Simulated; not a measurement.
# Ag4Hg2S4, r2SCAN: a self-consistent calculation at fixed positions

Program: an electronic-structure code (development build), plane waves with its own PAW datasets. The cell is a slab in vacuum. It was generated, and needn't be a real material.

## Input

Lengths are in Å, energies in eV and positions fractional. Keys for the starting density, mixing and convergence are left out.

```yaml
crystal:
  lattice:
    - [3.960262, 0.0, 0.0]
    - [-1.896911, -6.169871, 0.0]
    - [0.0, 0.0, 23.21659369]
  atoms:
    - { symbol: Ag, position: [0.624148, 0.402357, 0.52769512] }
    - { symbol: Ag, position: [0.38467, 0.077695, 0.36088398] }
    - { symbol: Ag, position: [0.341753, 0.574967, 0.43508148] }
    - { symbol: Ag, position: [0.658466, 0.900257, 0.59566566] }
    - { symbol: Hg, position: [0.974467, 0.013751, 0.48674019] }
    - { symbol: Hg, position: [0.010936, 0.472194, 0.65226194] }
    - { symbol: S, position: [0.211101, 0.242787, 0.60800183] }
    - { symbol: S, position: [0.775874, 0.252574, 0.43186571] }
    - { symbol: S, position: [0.782607, 0.785252, 0.34773807] }
    - { symbol: S, position: [0.196189, 0.722478, 0.53053525] }
kpoints:
  mp_grid: { grid: [5, 3, 1], shift: [0.5, 0.0, 0.0] }
magnetization:
  spin_polarized: false
scf:
  occupations: { method: fermi_dirac }
hamiltonian:
  pseudopotentials: { kind: paw }
  xc: r2scan
basis:
  ecutwfc: 500
efield:
  axis: 3
  dipole_correction: true
```

## Result

- Free energy: -61691.6721 eV per cell, -6169.1672 eV per atom (its zero depends on the PAW datasets)
- Energy extrapolated to zero smearing: -61691.5763 eV per cell
- Valence electrons: 140
- k-points at the start of the run: 8
- Spin: not polarised

Electrons near each atom are the smooth valence density's integral over a sphere (radii in Å: Ag 1.40, Hg 1.40, S 1.32). The spheres may overlap, only waves up to 11 Å⁻¹ are summed, and the values aren't ionic charges.

| Atom | Electrons |
|---|---|
| Ag 1 | 18.06 |
| Ag 2 | 17.98 |
| Ag 3 | 17.96 |
| Ag 4 | 17.99 |
| Hg 5 | 18.66 |
| Hg 6 | 18.71 |
| S 7 | 5.55 |
| S 8 | 5.49 |
| S 9 | 5.04 |
| S 10 | 5.38 |

Long-wave Fourier components of the smooth valence density, as its integral over the cell times exp(-iG·r), in electrons:

| h k l | d, Å | Re | Im |
|---|---|---|---|
| 0 0 1 | 23.217 | -114 | 4.05 |
| 0 0 2 | 11.608 | 54.1 | -4.92 |
| 0 0 3 | 7.739 | -0.45 | 2.16 |
| 0 1 0 | 6.170 | 0.27 | -4.70 |
| 0 1 1 | 5.963 | -1.15 | -13.0 |
| 0 1 -1 | 5.963 | -0.29 | 19.9 |
| 0 0 4 | 5.804 | -18.7 | 1.89 |
| 0 1 2 | 5.448 | 2.38 | 14.6 |
| 0 1 -2 | 5.448 | -0.96 | -16.2 |
| 0 1 3 | 4.824 | -0.76 | 3.29 |
| 0 1 -3 | 4.824 | 4.26 | -4.02 |
| 0 0 5 | 4.643 | 5.72 | -4.56 |
| 0 1 4 | 4.228 | -4.80 | -25.5 |
| 0 1 -4 | 4.228 | -6.15 | 21.1 |

This state isn't known to be the ground state.
